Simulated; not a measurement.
# Sr4Zn4As6, PBE: a self-consistent calculation at fixed positions

Program: an electronic-structure code (development build), plane waves with its own PAW datasets. The cell is a slab in vacuum. It was generated, and needn't be a real material.

## Input

Lengths are in Å, energies in eV and positions fractional. Keys for the starting density, mixing and convergence are left out.

```yaml
crystal:
  lattice:
    - [4.377287, 0.0, 0.0]
    - [-2.193145, -8.292329, 0.0]
    - [0.0, 0.0, 26.12327858]
  atoms:
    - { symbol: Sr, position: [0.321577, 0.24202, 0.65973805] }
    - { symbol: Sr, position: [0.163444, 0.897017, 0.40619097] }
    - { symbol: Sr, position: [0.359023, 0.327159, 0.51298222] }
    - { symbol: Sr, position: [0.103458, 0.827033, 0.55271212] }
    - { symbol: Zn, position: [0.80335, 0.273021, 0.41522909] }
    - { symbol: Zn, position: [0.635972, 0.854237, 0.655428] }
    - { symbol: Zn, position: [0.490093, 0.561276, 0.40250062] }
    - { symbol: Zn, position: [0.995049, 0.605431, 0.67461971] }
    - { symbol: As, position: [0.753903, 0.031455, 0.48823739] }
    - { symbol: As, position: [0.772972, 0.108719, 0.57728461] }
    - { symbol: As, position: [0.495421, 0.602824, 0.61082995] }
    - { symbol: As, position: [0.975794, 0.547248, 0.45820565] }
    - { symbol: As, position: [0.603373, 0.772078, 0.32538029] }
    - { symbol: As, position: [0.33607, 0.265672, 0.36665175] }
kpoints:
  mp_grid: { grid: [4, 2, 1], shift: [0.5, 0.0, 0.0] }
magnetization:
  spin_polarized: false
scf:
  occupations: { method: fermi_dirac, width: 0.0215 }
  lower_state_search: "off"
hamiltonian:
  pseudopotentials: { kind: paw }
  xc: pbe
efield:
  axis: 3
  dipole_correction: true
  amplitude: -0.146
basis:
  ecutwfc: 420
```

## Result

- Free energy: -56593.7210 eV per cell, -4042.4086 eV per atom (its zero depends on the PAW datasets)
- Energy extrapolated to zero smearing: -56593.7046 eV per cell
- Valence electrons: 178
- k-points at the start of the run: 4
- Spin: not polarised

Electrons near each atom are the smooth valence density's integral over a sphere (radii in Å: Sr 1.40, Zn 1.40, As 1.40). The spheres may overlap, only waves up to 11 Å⁻¹ are summed, and the values aren't ionic charges.

| Atom | Electrons |
|---|---|
| Sr 1 | 7.96 |
| Sr 2 | 8.03 |
| Sr 3 | 8.02 |
| Sr 4 | 8.03 |
| Zn 5 | 11.27 |
| Zn 6 | 11.07 |
| Zn 7 | 11.15 |
| Zn 8 | 10.94 |
| As 9 | 14.09 |
| As 10 | 14.09 |
| As 11 | 14.04 |
| As 12 | 14.08 |
| As 13 | 13.66 |
| As 14 | 13.90 |

Long-wave Fourier components of the smooth valence density, as its integral over the cell times exp(-iG·r), in electrons:

| h k l | d, Å | Re | Im |
|---|---|---|---|
| 0 0 1 | 26.123 | -135 | 1.63 |
| 0 0 2 | 13.062 | 42.7 | 3.10 |
| 0 0 3 | 8.708 | 29.7 | -12.5 |
| 0 1 0 | 8.292 | -6.23 | 6.58 |
| 0 1 1 | 7.904 | -4.46 | 3.61 |
| 0 1 -1 | 7.904 | 9.82 | -0.02 |
| 0 1 2 | 7.001 | 17.5 | -25.2 |
| 0 1 -2 | 7.001 | -7.53 | -7.84 |
| 0 0 4 | 6.531 | -42.4 | 18.3 |
| 0 1 3 | 6.005 | -23.1 | 37.2 |
| 0 1 -3 | 6.005 | 1.04 | 0.74 |
| 0 0 5 | 5.225 | 13.7 | -14.3 |
| 0 1 4 | 5.131 | 15.1 | -27.6 |
| 0 1 -4 | 5.131 | 9.36 | 18.0 |

This state isn't known to be the ground state.
